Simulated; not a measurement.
# Pt4Sb8, PBE: a self-consistent calculation at fixed positions

Program: an electronic-structure code (development build), plane waves with its own PAW datasets. The cell is strained, with displaced atoms. It was generated, and needn't be a real material.

## Input

Lengths are in Å, energies in eV and positions fractional. Keys for the starting density, mixing and convergence are left out.

```yaml
crystal:
  lattice:
    - [6.626031, 0.045392, 0.190137]
    - [0.045392, 6.496751, 0.106472]
    - [0.190137, 0.106472, 6.379658]
  atoms:
    - { symbol: Pt, position: [0.995453, 0.99927, 0.002942] }
    - { symbol: Pt, position: [0.515454, 0.001514, 0.494876] }
    - { symbol: Pt, position: [0.517232, 0.511435, 0.009497] }
    - { symbol: Pt, position: [0.007212, 0.494731, 0.485936] }
    - { symbol: Sb, position: [0.364917, 0.379787, 0.371608] }
    - { symbol: Sb, position: [0.114104, 0.618664, 0.894183] }
    - { symbol: Sb, position: [0.883757, 0.123044, 0.629851] }
    - { symbol: Sb, position: [0.615627, 0.87554, 0.136432] }
    - { symbol: Sb, position: [0.602118, 0.608059, 0.627085] }
    - { symbol: Sb, position: [0.890634, 0.371941, 0.092462] }
    - { symbol: Sb, position: [0.120254, 0.869332, 0.389765] }
    - { symbol: Sb, position: [0.386222, 0.121296, 0.876205] }
kpoints:
  mp_grid: { grid: [3, 3, 3], shift: [0.0, 0.5, 0.5] }
magnetization:
  spin_polarized: false
scf:
  occupations: { method: fermi_dirac }
  lower_state_search: "off"
hamiltonian:
  pseudopotentials: { kind: paw }
  xc: pbe
basis:
  ecutwfc: 420
```

## Result

- Free energy: -101971.6590 eV per cell, -8497.6383 eV per atom (its zero depends on the PAW datasets)
- Energy extrapolated to zero smearing: -101971.6329 eV per cell
- Valence electrons: 192
- k-points at the start of the run: 14
- Spin: not polarised

Electrons near each atom are the smooth valence density's integral over a sphere (radii in Å: Pt 1.40, Sb 1.40). The spheres may overlap, only waves up to 11 Å⁻¹ are summed, and the values aren't ionic charges.

| Atom | Electrons |
|---|---|
| Pt 1 | 17.14 |
| Pt 2 | 17.12 |
| Pt 3 | 17.17 |
| Pt 4 | 17.10 |
| Sb 5 | 13.26 |
| Sb 6 | 13.25 |
| Sb 7 | 13.21 |
| Sb 8 | 13.26 |
| Sb 9 | 13.19 |
| Sb 10 | 13.33 |
| Sb 11 | 13.18 |
| Sb 12 | 13.14 |

Long-wave Fourier components of the smooth valence density, as its integral over the cell times exp(-iG·r), in electrons:

| h k l | d, Å | Re | Im |
|---|---|---|---|
| 1 0 0 | 6.617 | 0.58 | 0.63 |
| 0 1 0 | 6.494 | -1.30 | -0.13 |
| 0 0 1 | 6.369 | 1.88 | -1.91 |
| 1 0 1 | 4.728 | -0.04 | 3.46 |
| 1 1 0 | 4.664 | 0.14 | 0.10 |
| 0 1 1 | 4.623 | 1.04 | 0.86 |
| 1 -1 0 | 4.606 | -0.97 | 4.74 |
| 0 1 -1 | 4.475 | -4.30 | -0.83 |
| 1 0 -1 | 4.461 | 3.81 | 2.50 |
| 1 1 1 | 3.884 | 21.8 | -0.47 |
| 1 -1 1 | 3.764 | 21.0 | -2.02 |
| 1 -1 -1 | 3.702 | 16.2 | -2.26 |
| 1 1 -1 | 3.652 | 15.9 | -8.11 |
| 2 0 0 | 3.308 | 55.5 | -5.10 |

This state isn't known to be the ground state.
